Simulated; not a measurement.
# Sb4Os2, BLYP +U: a self-consistent calculation at fixed positions

Program: an electronic-structure code (development build), plane waves with its own PAW datasets. The cell is strained, with displaced atoms. It was generated, and needn't be a real material.

## Input

Lengths are in Å, energies in eV and positions fractional. Keys for the starting density, mixing and convergence are left out.

```yaml
crystal:
  lattice:
    - [5.939602, -0.020463, -0.069884]
    - [-0.023028, 6.622861, 0.021191]
    - [-0.037779, 0.01018, 3.135328]
  atoms:
    - { symbol: Sb, position: [0.184927, 0.364813, 0.987565] }
    - { symbol: Sb, position: [0.821102, 0.629603, 0.987676] }
    - { symbol: Sb, position: [0.703887, 0.138651, 0.513431] }
    - { symbol: Sb, position: [0.339956, 0.855294, 0.521357] }
    - { symbol: Os, position: [0.012493, 0.986797, 0.983552] }
    - { symbol: Os, position: [0.481425, 0.503767, 0.518942] }
kpoints:
  mp_grid: { grid: [3, 3, 6], shift: [0.5, 0.5, 0.0] }
magnetization:
  spin_polarized: false
scf:
  occupations: { method: fermi_dirac, width: 0.0176 }
  lower_state_search: "off"
hamiltonian:
  pseudopotentials: { kind: paw }
  xc: blyp
  hubbard:
    projectors: all-electron-ortho-atomic
    sites: [{ species: Os, l: d, u_eff: 1.01 }]
basis:
  ecutwfc: 420
```

## Result

- Free energy: -48820.1011 eV per cell, -8136.6835 eV per atom (its zero depends on the PAW datasets)
- Energy extrapolated to zero smearing: -48820.1011 eV per cell
- Valence electrons: 92
- k-points at the start of the run: 28
- Spin: not polarised

Electrons near each atom are the smooth valence density's integral over a sphere (radii in Å: Sb 1.40, Os 1.40). The spheres may overlap, only waves up to 11 Å⁻¹ are summed, and the values aren't ionic charges.

| Atom | Electrons |
|---|---|
| Sb 1 | 13.47 |
| Sb 2 | 13.36 |
| Sb 3 | 13.35 |
| Sb 4 | 13.44 |
| Os 5 | 15.10 |
| Os 6 | 15.23 |

Eigenvalues of the Hubbard occupation matrices (for one spin):

- Os 5 5d: 0.58 0.66 0.71 0.87 0.89
- Os 6 5d: 0.59 0.67 0.71 0.87 0.89

Long-wave Fourier components of the smooth valence density, as its integral over the cell times exp(-iG·r), in electrons:

| h k l | d, Å | Re | Im |
|---|---|---|---|
| 0 1 0 | 6.623 | -1.19 | 1.52 |
| 1 0 0 | 5.938 | 0.16 | -1.46 |
| 1 -1 0 | 4.436 | 11.4 | 2.88 |
| 1 1 0 | 4.406 | 12.8 | 0.05 |
| 0 2 0 | 3.311 | 14.1 | 0.95 |
| 0 0 1 | 3.135 | 0.07 | 5.62 |
| 2 0 0 | 2.969 | -4.94 | 4.29 |
| 1 -2 0 | 2.901 | -30.0 | -0.29 |
| 1 2 0 | 2.884 | 31.4 | -1.25 |
| 0 1 1 | 2.840 | -5.29 | 0.26 |
| 0 1 -1 | 2.826 | -4.43 | -0.01 |
| 1 0 -1 | 2.800 | 30.4 | -0.38 |
| 1 0 1 | 2.745 | 30.7 | -1.15 |
| 2 -1 0 | 2.716 | 19.0 | -5.75 |

This state isn't known to be the ground state.
